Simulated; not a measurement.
# Si2LaOs2, a composed functional: a self-consistent calculation at fixed positions

Program: an electronic-structure code (development build), plane waves with its own PAW datasets. The cell is a known structure type with other elements put in, at an estimated volume. It was generated, and needn't be a real material.

## Input

Lengths are in Å, energies in eV and positions fractional. Keys for the starting density, mixing and convergence are left out.

```yaml
crystal:
  lattice:
    - [0.0, 4.245239, 0.0]
    - [4.245239, 0.0, 0.0]
    - [2.122619, 2.122619, -4.970021]
  atoms:
    - { symbol: Si, position: [0.375, 0.375, 0.25] }
    - { symbol: Si, position: [0.625, 0.625, 0.75] }
    - { symbol: La, position: [0.0, 0.0, 0.0] }
    - { symbol: Os, position: [0.75, 0.25, 0.5] }
    - { symbol: Os, position: [0.25, 0.75, 0.5] }
kpoints:
  mp_grid: { grid: [5, 5, 4], shift: [0.0, 0.0, 0.0] }
magnetization:
  spin_polarized: false
scf:
  occupations: { method: fermi_dirac }
  lower_state_search: "off"
hamiltonian:
  pseudopotentials: { kind: paw }
  xc: { exchange: { rpbe: 0.62, rpw86: 0.38 }, correlation: pbe }
basis:
  ecutwfc: 420
```

## Result

- Free energy: -30408.2010 eV per cell, -6081.6402 eV per atom (its zero depends on the PAW datasets)
- Energy extrapolated to zero smearing: -30408.1526 eV per cell
- Valence electrons: 51
- k-points at the start of the run: 33
- Spin: not polarised

Electrons near each atom are the smooth valence density's integral over a sphere (radii in Å: Si 1.40, La 1.40, Os 1.40). The spheres may overlap, only waves up to 11 Å⁻¹ are summed, and the values aren't ionic charges.

| Atom | Electrons |
|---|---|
| Si 1 | 3.91 |
| Si 2 | 3.91 |
| La 3 | 8.26 |
| Os 4 | 14.98 |
| Os 5 | 14.98 |

Long-wave Fourier components of the smooth valence density, as its integral over the cell times exp(-iG·r), in electrons:

| h k l | d, Å | Re | Im |
|---|---|---|---|
| 0 0 1 | 4.970 | -18.5 | 0.00 |
| 0 1 0 | 3.904 | 3.15 | 0.00 |
| 1 0 0 | 3.904 | 3.15 | 0.00 |
| 0 1 1 | 3.904 | 3.15 | 0.00 |
| 1 0 1 | 3.904 | 3.15 | 0.00 |
| 1 1 1 | 3.002 | -12.0 | 0.00 |
| 1 -1 0 | 3.002 | -12.0 | 0.00 |
| 0 1 2 | 2.612 | 4.01 | 0.00 |
| 0 1 -1 | 2.612 | 4.02 | 0.00 |
| 1 0 2 | 2.612 | 4.01 | 0.00 |
| 1 0 -1 | 2.612 | 4.02 | 0.00 |
| 1 1 0 | 2.570 | 18.0 | 0.00 |
| 1 1 2 | 2.570 | 18.0 | 0.00 |
| 1 -1 1 | 2.570 | 18.0 | 0.00 |

This state isn't known to be the ground state.
